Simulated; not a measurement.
# SnHgK2Se3, PBE with spin-orbit coupling: a self-consistent calculation at fixed positions

Program: an electronic-structure code (development build), plane waves with its own PAW datasets. The cell is a crystal's, with a point defect. It was generated, and needn't be a real material.

## Input

Lengths are in Å, energies in eV and positions fractional. Keys for the starting density, mixing and convergence are left out.

```yaml
crystal:
  lattice:
    - [-4.192218, 4.084742, 3.514291]
    - [4.140181, -4.154037, 3.534327]
    - [4.092256, 4.054075, -3.594737]
  atoms:
    - { symbol: Sn, position: [0.516452, 0.544027, 0.987193] }
    - { symbol: Hg, position: [0.998029, 0.012875, 0.94843] }
    - { symbol: K, position: [0.498681, 0.996156, 0.494401] }
    - { symbol: K, position: [0.035649, 0.503279, 0.511517] }
    - { symbol: Se, position: [0.538846, 0.545211, 0.657497] }
    - { symbol: Se, position: [0.947471, 0.913969, 0.333658] }
    - { symbol: Se, position: [0.114418, 0.458481, 0.014492] }
kpoints:
  mp_grid: { grid: [4, 4, 3], shift: [0.5, 0.0, 0.5] }
magnetization:
  noncollinear: true
  spin_orbit: true
scf:
  occupations: { method: fermi_dirac }
hamiltonian:
  pseudopotentials: { kind: paw_fr }
  xc: pbe
basis:
  ecutwfc: 420
```

## Result

- Free energy: -39366.5571 eV per cell, -5623.7939 eV per atom (its zero depends on the PAW datasets)
- Energy extrapolated to zero smearing: -39366.5031 eV per cell
- Valence electrons: 100
- k-points at the start of the run: 24
- Spin: spinor wavefunctions, with every site's spin moment under 0.01 μB

Electrons near each atom are the smooth valence density's integral over a sphere (radii in Å: Sn 1.40, Hg 1.40, K 1.40, Se 1.40). The spheres may overlap, only waves up to 11 Å⁻¹ are summed, and the values aren't ionic charges.

| Atom | Electrons |
|---|---|
| Sn 1 | 12.43 |
| Hg 2 | 18.52 |
| K 3 | 7.83 |
| K 4 | 7.83 |
| Se 5 | 15.17 |
| Se 6 | 14.96 |
| Se 7 | 15.02 |

Long-wave Fourier components of the smooth valence density, as its integral over the cell times exp(-iG·r), in electrons:

| h k l | d, Å | Re | Im |
|---|---|---|---|
| 1 -1 0 | 5.859 | 34.9 | 14.7 |
| 0 0 1 | 5.716 | 12.7 | 4.98 |
| 1 0 -1 | 5.393 | 16.2 | 8.23 |
| 0 1 -1 | 5.380 | -10.0 | 8.74 |
| 0 1 0 | 5.313 | -9.08 | 9.56 |
| 1 0 0 | 5.275 | 15.8 | -1.64 |
| 1 -1 -1 | 4.115 | 18.7 | 7.30 |
| 1 -1 1 | 4.068 | 13.7 | 19.1 |
| 1 1 -1 | 3.523 | -1.26 | -9.34 |
| 2 -1 -1 | 3.288 | 5.58 | 24.5 |
| 1 -2 1 | 3.279 | 5.28 | -18.2 |
| 1 -2 0 | 3.276 | 6.53 | -24.6 |
| 1 0 -2 | 3.261 | 11.8 | -34.3 |
| 2 -1 0 | 3.249 | 6.64 | 18.1 |

This state isn't known to be the ground state.
